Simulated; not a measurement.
# SnLiMgPd, r2SCAN0: a self-consistent calculation at fixed positions

Program: an electronic-structure code (development build), plane waves with its own PAW datasets. The cell is strained, with displaced atoms. It was generated, and needn't be a real material.

## Input

Lengths are in Å, energies in eV and positions fractional. Keys for the starting density, mixing and convergence are left out.

```yaml
crystal:
  lattice:
    - [0.013233, 3.161027, 3.19257]
    - [3.164264, 0.023778, 3.182025]
    - [3.186187, 3.172405, 0.001854]
  atoms:
    - { symbol: Sn, position: [0.997719, 0.993577, 0.009454] }
    - { symbol: Li, position: [0.775123, 0.74329, 0.750681] }
    - { symbol: Mg, position: [0.490556, 0.515721, 0.485375] }
    - { symbol: Pd, position: [0.261662, 0.252716, 0.238265] }
kpoints:
  mp_grid: { grid: [3, 3, 3], shift: [0, 0, 0] }
magnetization:
  spin_polarized: false
scf:
  occupations: { method: fermi_dirac }
hamiltonian:
  pseudopotentials: { kind: paw }
  xc: r2scan0
basis:
  ecutwfc: 500
```

## Result

The hybrid ran on the mesh above. Its free energy and density were then corrected to a 5×5×5 mesh, by adding the change that an r2SCAN run showed between the two meshes.

- Free energy: -15157.0664 eV per cell, -3789.2666 eV per atom (its zero depends on the PAW datasets)
- Valence electrons: 45
- k-points at the start of the run: 14
- Spin: not polarised

Electrons near each atom are the smooth valence density's integral over a sphere (radii in Å: Sn 1.40, Li 1.40, Mg 1.40, Pd 1.40). The spheres may overlap, only waves up to 11 Å⁻¹ are summed, and the values aren't ionic charges.

| Atom | Electrons |
|---|---|
| Sn 1 | 12.43 |
| Li 2 | 2.95 |
| Mg 3 | 9.07 |
| Pd 4 | 17.54 |

Long-wave Fourier components of the smooth valence density, as the integral over the cell of the density times exp(-iG·r), in electrons:

| h k l | d, Å | Re | Im |
|---|---|---|---|
| 1 1 1 | 3.675 | 1.80 | 10.9 |
| 0 0 1 | 3.672 | 2.87 | -12.6 |
| 1 0 0 | 3.655 | 1.17 | -11.6 |
| 0 1 0 | 3.639 | 1.50 | -10.1 |
| 1 1 0 | 3.186 | 1.72 | 1.51 |
| 0 1 1 | 3.168 | 1.70 | -0.98 |
| 1 0 1 | 3.155 | 1.60 | 1.04 |
| 1 0 -1 | 2.250 | 22.3 | -1.26 |
| 1 1 2 | 2.248 | 22.3 | 0.79 |
| 2 1 1 | 2.246 | 22.2 | -0.47 |
| 1 2 1 | 2.244 | 22.3 | -0.48 |
| 0 1 -1 | 2.237 | 22.1 | -1.27 |
| 1 -1 0 | 2.223 | 22.0 | 0.02 |
| 2 2 1 | 1.921 | -1.10 | -5.28 |

This state isn't known to be the ground state.
